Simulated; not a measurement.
# Ge6Cd6Ba3, r2SCAN: a self-consistent calculation at fixed positions

Program: an electronic-structure code (development build), plane waves with its own PAW datasets. The cell is a slab in vacuum. It was generated, and needn't be a real material.

## Input

Lengths are in Å, energies in eV and positions fractional. Keys for the starting density, mixing and convergence are left out.

```yaml
crystal:
  lattice:
    - [4.777426, 0.0, 0.0]
    - [2.381072, 6.310616, 0.0]
    - [0.0, 0.0, 29.30105952]
  atoms:
    - { symbol: Ge, position: [0.324945, 0.336033, 0.35342203] }
    - { symbol: Ge, position: [0.175715, 0.654924, 0.50683882] }
    - { symbol: Ge, position: [0.059139, 0.932435, 0.65432218] }
    - { symbol: Ge, position: [0.501028, 0.005452, 0.38102092] }
    - { symbol: Ge, position: [0.370222, 0.225146, 0.53665122] }
    - { symbol: Ge, position: [0.227414, 0.535984, 0.68723426] }
    - { symbol: Cd, position: [0.128634, 0.774807, 0.40397453] }
    - { symbol: Cd, position: [0.004755, 0.013107, 0.55199282] }
    - { symbol: Cd, position: [0.842951, 0.310938, 0.7099081] }
    - { symbol: Cd, position: [0.666267, 0.617874, 0.32851392] }
    - { symbol: Cd, position: [0.557986, 0.899699, 0.48043122] }
    - { symbol: Cd, position: [0.441189, 0.188412, 0.63407166] }
    - { symbol: Ba, position: [0.989065, 0.031054, 0.2900919] }
    - { symbol: Ba, position: [0.882442, 0.306976, 0.45174094] }
    - { symbol: Ba, position: [0.676819, 0.609363, 0.59929193] }
kpoints:
  mp_grid: { grid: [4, 3, 1], shift: [0.0, 0.5, 0.0] }
magnetization:
  spin_polarized: false
scf:
  occupations: { method: fermi_dirac }
  lower_state_search: "off"
hamiltonian:
  pseudopotentials: { kind: paw }
  xc: r2scan
efield:
  axis: 3
  dipole_correction: true
basis:
  ecutwfc: 500
```

## Result

- Free energy: -93321.8387 eV per cell, -6221.4559 eV per atom (its zero depends on the PAW datasets)
- Energy extrapolated to zero smearing: -93321.7490 eV per cell
- Valence electrons: 234
- k-points at the start of the run: 7
- Spin: not polarised

Electrons near each atom are the smooth valence density's integral over a sphere (radii in Å: Ge 1.40, Cd 1.40, Ba 1.40). The spheres may overlap, only waves up to 11 Å⁻¹ are summed, and the values aren't ionic charges.

| Atom | Electrons |
|---|---|
| Ge 1 | 12.95 |
| Ge 2 | 12.82 |
| Ge 3 | 12.75 |
| Ge 4 | 13.03 |
| Ge 5 | 12.90 |
| Ge 6 | 12.76 |
| Cd 7 | 18.66 |
| Cd 8 | 18.82 |
| Cd 9 | 18.59 |
| Cd 10 | 18.65 |
| Cd 11 | 18.74 |
| Cd 12 | 18.71 |
| Ba 13 | 7.33 |
| Ba 14 | 7.36 |
| Ba 15 | 7.34 |

Long-wave Fourier components of the smooth valence density, as its integral over the cell times exp(-iG·r), in electrons:

| h k l | d, Å | Re | Im |
|---|---|---|---|
| 0 0 1 | 29.301 | -162 | 10.1 |
| 0 0 2 | 14.650 | 22.6 | -3.22 |
| 0 0 3 | 9.767 | 49.9 | -10.1 |
| 0 0 4 | 7.325 | -20.5 | 6.13 |
| 0 1 0 | 6.311 | 20.9 | -3.09 |
| 0 1 1 | 6.169 | 4.58 | -8.27 |
| 0 1 -1 | 6.169 | -58.3 | -4.69 |
| 0 0 5 | 5.860 | -34.4 | 16.2 |
| 0 1 2 | 5.796 | 1.09 | 12.2 |
| 0 1 -2 | 5.796 | 65.7 | 28.0 |
| 0 1 3 | 5.301 | -10.5 | -0.67 |
| 0 1 -3 | 5.301 | -34.5 | -31.9 |
| 0 0 6 | 4.883 | 44.5 | -31.5 |
| 0 1 4 | 4.781 | -6.16 | -3.50 |

This state isn't known to be the ground state.
